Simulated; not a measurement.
# Sr2S2Cu2F2, r2SCAN: a self-consistent calculation at fixed positions

Program: an electronic-structure code (development build), plane waves with its own PAW datasets. The cell is disordered. It was generated, and needn't be a real material.

## Input

Lengths are in Å, energies in eV and positions fractional. Keys for the starting density, mixing and convergence are left out.

```yaml
crystal:
  lattice:
    - [4.875415, -0.466119, -1.03785]
    - [0.983859, 5.014768, 0.89123]
    - [3.130707, -0.728728, 4.978047]
  atoms:
    - { symbol: Sr, position: [0.126443, 0.032631, 0.705222] }
    - { symbol: Sr, position: [0.548194, 0.50042, 0.758764] }
    - { symbol: S, position: [0.141347, 0.189017, 0.143814] }
    - { symbol: S, position: [0.951733, 0.550327, 0.988703] }
    - { symbol: Cu, position: [0.555798, 0.898432, 0.087242] }
    - { symbol: Cu, position: [0.520289, 0.351152, 0.275273] }
    - { symbol: F, position: [0.90706, 0.451346, 0.342255] }
    - { symbol: F, position: [0.833111, 0.016164, 0.425565] }
kpoints:
  mp_grid: { grid: [4, 4, 3], shift: [0.5, 0.5, 0.5] }
magnetization:
  spin_polarized: false
scf:
  occupations: { method: fermi_dirac, width: 0.047 }
  lower_state_search: "off"
hamiltonian:
  pseudopotentials: { kind: paw }
  xc: r2scan
basis:
  ecutwfc: 500
```

## Result

- Free energy: -23802.7220 eV per cell, -2975.3402 eV per atom (its zero depends on the PAW datasets)
- Energy extrapolated to zero smearing: -23802.7173 eV per cell
- Valence electrons: 84
- k-points at the start of the run: 24
- Spin: not polarised

Electrons near each atom are the smooth valence density's integral over a sphere (radii in Å: Sr 1.40, S 1.32, Cu 1.40, F 0.96). The spheres may overlap, only waves up to 11 Å⁻¹ are summed, and the values aren't ionic charges.

| Atom | Electrons |
|---|---|
| Sr 1 | 8.10 |
| Sr 2 | 8.16 |
| S 3 | 5.57 |
| S 4 | 5.59 |
| Cu 5 | 18.37 |
| Cu 6 | 18.39 |
| F 7 | 6.79 |
| F 8 | 6.71 |

Long-wave Fourier components of the smooth valence density, as the integral over the cell of the density times exp(-iG·r), in electrons:

| h k l | d, Å | Re | Im |
|---|---|---|---|
| 0 0 1 | 5.512 | 8.79 | -23.2 |
| 0 1 0 | 5.146 | 1.11 | -10.3 |
| 1 0 0 | 4.686 | -19.0 | 12.0 |
| 1 0 1 | 4.405 | -2.32 | 13.5 |
| 0 1 1 | 3.991 | -5.52 | 14.2 |
| 0 1 -1 | 3.567 | 16.5 | 7.89 |
| 1 1 1 | 3.534 | -9.28 | -0.23 |
| 1 1 0 | 3.493 | -1.35 | -1.64 |
| 1 -1 0 | 3.437 | 5.91 | -2.59 |
| 1 -1 1 | 3.186 | -9.34 | 15.3 |
| 1 0 -1 | 3.080 | -21.4 | -15.8 |
| 1 0 2 | 2.847 | 4.33 | 15.2 |
| 0 0 2 | 2.756 | -11.5 | -2.33 |
| 1 -1 -1 | 2.706 | -6.80 | 2.20 |

This state isn't known to be the ground state.
